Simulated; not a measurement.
# CsHgBr2Cl, PBE0: a self-consistent calculation at fixed positions

Program: an electronic-structure code (development build), plane waves with its own PAW datasets. The cell is a crystal's, with a point defect. It was generated, and needn't be a real material.

## Input

Lengths are in Å, energies in eV and positions fractional. Keys for the starting density, mixing and convergence are left out.

```yaml
crystal:
  lattice:
    - [5.464372, -0.090942, -0.104187]
    - [-0.090942, 5.896086, -0.020908]
    - [-0.104187, -0.020908, 5.838629]
  atoms:
    - { symbol: Cs, position: [0.979119, 0.997896, 0.995649] }
    - { symbol: Hg, position: [0.48513, 0.480504, 0.471] }
    - { symbol: Br, position: [0.006251, 0.513857, 0.494896] }
    - { symbol: Br, position: [0.505696, 0.034296, 0.512645] }
    - { symbol: Cl, position: [0.474897, 0.528278, 0.032944] }
kpoints:
  mp_grid: { grid: [3, 2, 2], shift: [0, 0, 0] }
magnetization:
  spin_polarized: false
scf:
  occupations: { method: fermi_dirac }
hamiltonian:
  pseudopotentials: { kind: paw }
  xc: pbe0
basis:
  ecutwfc: 420
```

## Result

The hybrid ran on the mesh above. Its free energy and density were then corrected to a 4×3×3 mesh, by adding the change that a PBE run showed between the two meshes.

- Free energy: -26144.1083 eV per cell, -5228.8217 eV per atom (its zero depends on the PAW datasets)
- Valence electrons: 50
- k-points at the start of the run: 8
- Spin: not polarised

Electrons near each atom are the smooth valence density's integral over a sphere (radii in Å: Cs 1.40, Hg 1.40, Br 1.40, Cl 1.28). The spheres may overlap, only waves up to 11 Å⁻¹ are summed, and the values aren't ionic charges.

| Atom | Electrons |
|---|---|
| Cs 1 | 6.67 |
| Hg 2 | 18.38 |
| Br 3 | 6.10 |
| Br 4 | 6.08 |
| Cl 5 | 6.19 |

Long-wave Fourier components of the smooth valence density, as its integral over the cell times exp(-iG·r), in electrons:

| h k l | d, Å | Re | Im |
|---|---|---|---|
| 0 1 0 | 5.894 | -16.7 | -1.71 |
| 0 0 1 | 5.835 | -16.0 | -3.93 |
| 1 0 0 | 5.460 | -16.5 | -1.72 |
| 0 1 -1 | 4.163 | 15.0 | -1.03 |
| 0 1 1 | 4.130 | 14.8 | 7.75 |
| 1 -1 0 | 4.071 | 15.7 | 0.71 |
| 1 0 -1 | 4.063 | 15.1 | -2.11 |
| 1 1 0 | 3.942 | 15.5 | 5.40 |
| 1 0 1 | 3.915 | 13.9 | 4.57 |
| 1 -1 -1 | 3.374 | 0.79 | 6.30 |
| 1 1 -1 | 3.317 | 0.83 | -0.43 |
| 1 -1 1 | 3.305 | 1.03 | -0.41 |
| 1 1 1 | 3.219 | 1.29 | -6.82 |
| 0 2 0 | 2.947 | 23.2 | 0.24 |

This state isn't known to be the ground state.
